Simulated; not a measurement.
# Sn2Ca2O6, Hartree-Fock: a self-consistent calculation at fixed positions

Program: an electronic-structure code (development build), plane waves with its own PAW datasets. The cell is strained, with displaced atoms. It was generated, and needn't be a real material.

## Input

Lengths are in Å, energies in eV and positions fractional. Keys for the starting density, mixing and convergence are left out.

```yaml
crystal:
  lattice:
    - [2.545034, -1.8373, -4.497104]
    - [0.100244, 2.886963, -4.334572]
    - [3.248499, 1.810057, 4.346036]
  atoms:
    - { symbol: Sn, position: [0.145603, 0.164983, 0.46095] }
    - { symbol: Sn, position: [0.845516, 0.839585, 0.520329] }
    - { symbol: Ca, position: [0.368581, 0.353653, 0.092831] }
    - { symbol: Ca, position: [0.633044, 0.63021, 0.888334] }
    - { symbol: O, position: [0.563277, 0.964431, 0.72305] }
    - { symbol: O, position: [0.20425, 0.565588, 0.71183] }
    - { symbol: O, position: [0.962897, 0.181066, 0.690301] }
    - { symbol: O, position: [0.437715, 0.019198, 0.291862] }
    - { symbol: O, position: [0.797025, 0.437414, 0.267105] }
    - { symbol: O, position: [0.022289, 0.823663, 0.286202] }
kpoints:
  mp_grid: { grid: [3, 3, 2], shift: [0, 0, 0] }
magnetization:
  spin_polarized: false
scf:
  occupations: { method: fermi_dirac }
hamiltonian:
  pseudopotentials: { kind: paw }
  xc: hf
basis:
  ecutwfc: 420
```

## Result

The hybrid ran on the mesh above. Its free energy and density were then corrected to a 4×4×4 mesh, by adding the change that a PBE run showed between the two meshes.

- Free energy: -18890.8198 eV per cell, -1889.0820 eV per atom (its zero depends on the PAW datasets)
- Valence electrons: 84
- k-points at the start of the run: 10
- Spin: not polarised

Electrons near each atom are the smooth valence density's integral over a sphere (radii in Å: Sn 1.40, Ca 1.40, O 0.95). The spheres may overlap, only waves up to 11 Å⁻¹ are summed, and the values aren't ionic charges.

| Atom | Electrons |
|---|---|
| Sn 1 | 13.48 |
| Sn 2 | 13.45 |
| Ca 3 | 8.51 |
| Ca 4 | 8.65 |
| O 5 | 5.96 |
| O 6 | 6.00 |
| O 7 | 6.05 |
| O 8 | 6.03 |
| O 9 | 6.02 |
| O 10 | 6.03 |

Long-wave Fourier components of the smooth valence density, as its integral over the cell times exp(-iG·r), in electrons:

| h k l | d, Å | Re | Im |
|---|---|---|---|
| 0 0 1 | 4.866 | -16.6 | -0.75 |
| 1 0 0 | 4.497 | 6.17 | 0.94 |
| 1 1 -1 | 4.390 | 5.99 | -0.31 |
| 0 1 0 | 4.320 | 6.87 | 0.00 |
| 1 0 -1 | 3.976 | -15.3 | 1.45 |
| 1 1 0 | 3.943 | -12.1 | -0.51 |
| 0 1 -1 | 3.791 | -12.6 | 0.95 |
| 1 0 1 | 2.886 | -19.7 | -1.47 |
| 0 1 1 | 2.862 | -19.7 | -1.35 |
| 1 1 -2 | 2.841 | -18.3 | 3.53 |
| 2 1 -1 | 2.741 | 11.1 | -1.08 |
| 1 -1 0 | 2.656 | 14.0 | 0.54 |
| 1 2 -1 | 2.602 | 13.8 | 0.76 |
| 1 1 1 | 2.491 | 4.20 | 0.79 |

This state isn't known to be the ground state.
